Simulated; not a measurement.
# F2Cs2Cd2S6, r2SCAN: a self-consistent calculation at fixed positions

Program: an electronic-structure code (development build), plane waves with its own PAW datasets. The cell is a known structure type with other elements put in, at an estimated volume. It was generated, and needn't be a real material.

## Input

Lengths are in Å, energies in eV and positions fractional. Keys for the starting density, mixing and convergence are left out.

```yaml
crystal:
  lattice:
    - [4.011302, 0.0, 0.0]
    - [2.005651, -7.421903, 0.0]
    - [0.0, 0.0, -10.458413]
  atoms:
    - { symbol: F, position: [0.0, 0.0, 0.0] }
    - { symbol: F, position: [0.0, 0.0, 0.5] }
    - { symbol: Cs, position: [0.74231, 0.51538, 0.75] }
    - { symbol: Cs, position: [0.25769, 0.48462, 0.25] }
    - { symbol: Cd, position: [0.45829, 0.08342, 0.75] }
    - { symbol: Cd, position: [0.54171, 0.91658, 0.25] }
    - { symbol: S, position: [0.37863, 0.24274, 0.95287] }
    - { symbol: S, position: [0.62137, 0.75726, 0.45287] }
    - { symbol: S, position: [0.62137, 0.75726, 0.04713] }
    - { symbol: S, position: [0.37863, 0.24274, 0.54713] }
    - { symbol: S, position: [0.0596, 0.8808, 0.75] }
    - { symbol: S, position: [0.9404, 0.1192, 0.25] }
kpoints:
  mp_grid: { grid: [5, 3, 2], shift: [0.5, 0.0, 0.5] }
magnetization:
  spin_polarized: false
scf:
  occupations: { method: fermi_dirac }
  lower_state_search: "off"
hamiltonian:
  pseudopotentials: { kind: paw }
  xc: r2scan
basis:
  ecutwfc: 500
```

## Result

- Free energy: -34957.4796 eV per cell, -2913.1233 eV per atom (its zero depends on the PAW datasets)
- Energy extrapolated to zero smearing: -34957.2113 eV per cell
- Valence electrons: 108
- k-points at the start of the run: 8
- Spin: not polarised

Electrons near each atom are the smooth valence density's integral over a sphere (radii in Å: F 0.96, Cs 1.40, Cd 1.40, S 1.32). The spheres may overlap, only waves up to 11 Å⁻¹ are summed, and the values aren't ionic charges.

| Atom | Electrons |
|---|---|
| F 1 | 6.49 |
| F 2 | 6.49 |
| Cs 3 | 6.70 |
| Cs 4 | 6.70 |
| Cd 5 | 18.87 |
| Cd 6 | 18.87 |
| S 7 | 4.99 |
| S 8 | 4.99 |
| S 9 | 4.99 |
| S 10 | 4.99 |
| S 11 | 5.09 |
| S 12 | 5.09 |

Long-wave Fourier components of the smooth valence density, as its integral over the cell times exp(-iG·r), in electrons:

| h k l | d, Å | Re | Im |
|---|---|---|---|
| 0 1 0 | 7.422 | 39.8 | 0.00 |
| 0 1 1 | 6.053 | 15.6 | 0.00 |
| 0 1 -1 | 6.053 | -15.6 | 0.00 |
| 0 0 2 | 5.229 | -27.1 | 0.00 |
| 0 1 2 | 4.275 | -10.7 | 0.00 |
| 0 1 -2 | 4.275 | -10.7 | 0.00 |
| 1 0 0 | 3.872 | -21.9 | 0.00 |
| 1 1 0 | 3.872 | -21.9 | 0.00 |
| 0 2 0 | 3.711 | 22.0 | 0.00 |
| 1 0 1 | 3.631 | 4.77 | 0.00 |
| 1 0 -1 | 3.631 | -4.77 | 0.00 |
| 1 1 1 | 3.631 | -4.77 | 0.00 |
| 1 1 -1 | 3.631 | 4.77 | 0.00 |
| 0 2 1 | 3.497 | 20.9 | 0.00 |

This state isn't known to be the ground state.
